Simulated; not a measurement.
# SrPt3Al2, a composed functional: a self-consistent calculation at fixed positions

Program: an electronic-structure code (development build), plane waves with its own PAW datasets. The cell is strained, with displaced atoms. It was generated, and needn't be a real material.

## Input

Lengths are in Å, energies in eV and positions fractional. Keys for the starting density, mixing and convergence are left out.

```yaml
crystal:
  lattice:
    - [5.726892, 0.037603, -0.153096]
    - [-2.830881, 5.044717, 0.099999]
    - [-0.105271, 0.01862, 4.059211]
  atoms:
    - { symbol: Sr, position: [0.976853, 0.981525, 0.971176] }
    - { symbol: Pt, position: [0.525829, 0.018505, 0.506542] }
    - { symbol: Pt, position: [0.493429, 0.486443, 0.514073] }
    - { symbol: Pt, position: [0.008456, 0.527479, 0.505573] }
    - { symbol: Al, position: [0.688871, 0.312741, 0.033295] }
    - { symbol: Al, position: [0.348346, 0.665041, 0.991771] }
kpoints:
  mp_grid: { grid: [4, 4, 5], shift: [0.0, 0.5, 0.5] }
magnetization:
  spin_polarized: false
scf:
  occupations: { method: gaussian, width: 0.0931 }
  lower_state_search: "off"
hamiltonian:
  pseudopotentials: { kind: paw }
  xc: { exchange: r2scan, correlation: pbesol }
basis:
  ecutwfc: 500
```

## Result

- Free energy: -42303.2483 eV per cell, -7050.5414 eV per atom (its zero depends on the PAW datasets)
- Energy extrapolated to zero smearing: -42303.2426 eV per cell
- Valence electrons: 70
- k-points at the start of the run: 40
- Spin: not polarised

Electrons near each atom are the smooth valence density's integral over a sphere (radii in Å: Sr 1.40, Pt 1.40, Al 1.40). The spheres may overlap, only waves up to 11 Å⁻¹ are summed, and the values aren't ionic charges.

| Atom | Electrons |
|---|---|
| Sr 1 | 8.03 |
| Pt 2 | 17.08 |
| Pt 3 | 17.03 |
| Pt 4 | 17.06 |
| Al 5 | 2.37 |
| Al 6 | 2.25 |

Long-wave Fourier components of the smooth valence density, as its integral over the cell times exp(-iG·r), in electrons:

| h k l | d, Å | Re | Im |
|---|---|---|---|
| 0 1 0 | 5.063 | -9.15 | 0.30 |
| 1 0 0 | 5.010 | -9.25 | 2.24 |
| 1 -1 0 | 4.952 | -9.50 | -1.18 |
| 0 0 1 | 4.055 | -32.2 | 3.17 |
| 1 -1 -1 | 3.218 | 15.8 | 0.47 |
| 1 0 -1 | 3.217 | 15.6 | 0.15 |
| 0 1 1 | 3.180 | 15.3 | 0.86 |
| 0 1 -1 | 3.150 | 15.6 | 0.89 |
| 1 0 1 | 3.090 | 15.1 | -0.20 |
| 1 -1 1 | 3.063 | 15.0 | 2.63 |
| 1 1 0 | 2.924 | -5.03 | 7.82 |
| 1 -2 0 | 2.890 | -5.85 | 3.00 |
| 2 -1 0 | 2.860 | -5.75 | -2.36 |
| 0 2 0 | 2.531 | 29.7 | -2.87 |

This state isn't known to be the ground state.
